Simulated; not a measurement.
# Li2N2O6, a composed functional: a self-consistent calculation at fixed positions

Program: an electronic-structure code (development build), plane waves with its own PAW datasets. The cell is strained, with displaced atoms. It was generated, and needn't be a real material.

## Input

Lengths are in Å, energies in eV and positions fractional. Keys for the starting density, mixing and convergence are left out.

```yaml
crystal:
  lattice:
    - [1.864662, -4.199631, 0.02478]
    - [-0.049575, 2.517641, -3.902355]
    - [5.567064, -0.025659, 0.055967]
  atoms:
    - { symbol: Li, position: [0.987741, 0.012926, 0.993752] }
    - { symbol: Li, position: [0.010323, 0.500454, 0.505883] }
    - { symbol: "N", position: [0.496171, 0.756434, 0.736284] }
    - { symbol: "N", position: [0.488552, 0.24821, 0.250676] }
    - { symbol: O, position: [0.985956, 0.745923, 0.763857] }
    - { symbol: O, position: [0.513487, 0.247882, 0.757335] }
    - { symbol: O, position: [0.003738, 0.255485, 0.760803] }
    - { symbol: O, position: [0.994605, 0.239115, 0.244099] }
    - { symbol: O, position: [0.507761, 0.774392, 0.242782] }
    - { symbol: O, position: [0.975415, 0.722524, 0.240573] }
kpoints:
  mp_grid: { grid: [5, 5, 4], shift: [0.0, 0.0, 0.5] }
magnetization:
  spin_polarized: false
scf:
  occupations: { method: fermi_dirac, width: 0.0697 }
  lower_state_search: "off"
hamiltonian:
  pseudopotentials: { kind: paw }
  xc: { exchange: rpbe, correlation: none }
basis:
  ecutwfc: 420
```

## Result

- Free energy: -4504.9869 eV per cell, -450.4987 eV per atom (its zero depends on the PAW datasets)
- Energy extrapolated to zero smearing: -4504.8829 eV per cell
- Valence electrons: 52
- k-points at the start of the run: 50
- Spin: not polarised

Electrons near each atom are the smooth valence density's integral over a sphere (radii in Å: Li 1.40, N 1.02, O 0.95). The spheres may overlap, only waves up to 11 Å⁻¹ are summed, and the values aren't ionic charges.

| Atom | Electrons |
|---|---|
| Li 1 | 6.43 |
| Li 2 | 5.42 |
| N 3 | 3.97 |
| N 4 | 3.97 |
| O 5 | 5.28 |
| O 6 | 5.26 |
| O 7 | 5.30 |
| O 8 | 5.28 |
| O 9 | 5.28 |
| O 10 | 5.24 |

Long-wave Fourier components of the smooth valence density, as its integral over the cell times exp(-iG·r), in electrons:

| h k l | d, Å | Re | Im |
|---|---|---|---|
| 0 0 1 | 4.936 | 1.44 | 0.16 |
| 0 1 0 | 3.898 | 0.21 | -0.30 |
| 1 -1 0 | 3.853 | -0.68 | 0.50 |
| 1 0 1 | 3.818 | 1.36 | 0.65 |
| 1 -1 1 | 3.544 | 6.62 | -0.51 |
| 1 0 0 | 3.518 | 6.65 | 1.50 |
| 0 1 1 | 3.483 | 6.52 | -0.61 |
| 0 1 -1 | 2.760 | 1.43 | 0.08 |
| 1 -1 -1 | 2.700 | 1.36 | -0.03 |
| 1 0 2 | 2.687 | 1.38 | -0.30 |
| 0 0 2 | 2.468 | -22.8 | 0.02 |
| 1 -1 2 | 2.398 | 1.53 | 0.69 |
| 1 0 -1 | 2.390 | 0.60 | 0.13 |
| 0 1 2 | 2.350 | 0.96 | 0.26 |

This state isn't known to be the ground state.
